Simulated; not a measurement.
# InAg2Tm, PBE: a self-consistent calculation at fixed positions

Program: an electronic-structure code (development build), plane waves with its own PAW datasets. The cell is disordered. It was generated, and needn't be a real material.

## Input

Lengths are in Å, energies in eV and positions fractional. Keys for the starting density, mixing and convergence are left out.

```yaml
crystal:
  lattice:
    - [5.060792, 0.612177, -0.441267]
    - [0.24869, 3.46322, -0.409923]
    - [-0.195795, -0.320322, 4.825358]
  atoms:
    - { symbol: In, position: [0.300921, 0.202927, 0.999626] }
    - { symbol: Ag, position: [0.942008, 0.223734, 0.345039] }
    - { symbol: Ag, position: [0.917193, 0.81399, 0.800521] }
    - { symbol: Tm, position: [0.426332, 0.55518, 0.558939] }
kpoints:
  mp_grid: { grid: [4, 5, 4], shift: [0.0, 0.0, 0.0] }
magnetization:
  spin_polarized: false
scf:
  occupations: { method: fermi_dirac }
  lower_state_search: "off"
hamiltonian:
  pseudopotentials: { kind: paw }
  xc: pbe
basis:
  ecutwfc: 420
```

## Result

- Free energy: -33689.4711 eV per cell, -8422.3678 eV per atom (its zero depends on the PAW datasets)
- Energy extrapolated to zero smearing: -33689.2794 eV per cell
- Valence electrons: 74
- k-points at the start of the run: 42
- Spin: not polarised

Electrons near each atom are the smooth valence density's integral over a sphere (radii in Å: In 1.40, Ag 1.40, Tm 1.40). The spheres may overlap, only waves up to 11 Å⁻¹ are summed, and the values aren't ionic charges.

| Atom | Electrons |
|---|---|
| In 1 | 11.75 |
| Ag 2 | 18.17 |
| Ag 3 | 18.22 |
| Tm 4 | 21.07 |

Long-wave Fourier components of the smooth valence density, as its integral over the cell times exp(-iG·r), in electrons:

| h k l | d, Å | Re | Im |
|---|---|---|---|
| 1 0 0 | 4.989 | 8.43 | -4.79 |
| 0 0 1 | 4.732 | -11.8 | 8.96 |
| 1 0 -1 | 3.620 | 7.73 | 3.23 |
| 0 1 0 | 3.380 | -5.80 | -3.19 |
| 1 0 1 | 3.272 | 8.11 | -6.10 |
| 1 1 0 | 3.064 | 13.1 | 3.74 |
| 0 1 -1 | 2.991 | 39.6 | 0.76 |
| 1 1 -1 | 2.861 | -4.49 | 9.10 |
| 1 -1 0 | 2.591 | 22.0 | 10.8 |
| 0 1 1 | 2.560 | -5.65 | -3.60 |
| 2 0 0 | 2.494 | 16.9 | 31.4 |
| 0 0 2 | 2.366 | 3.81 | 6.41 |
| 1 1 1 | 2.356 | -38.9 | 6.25 |
| 1 -1 1 | 2.346 | 10.2 | -7.32 |

This state isn't known to be the ground state.
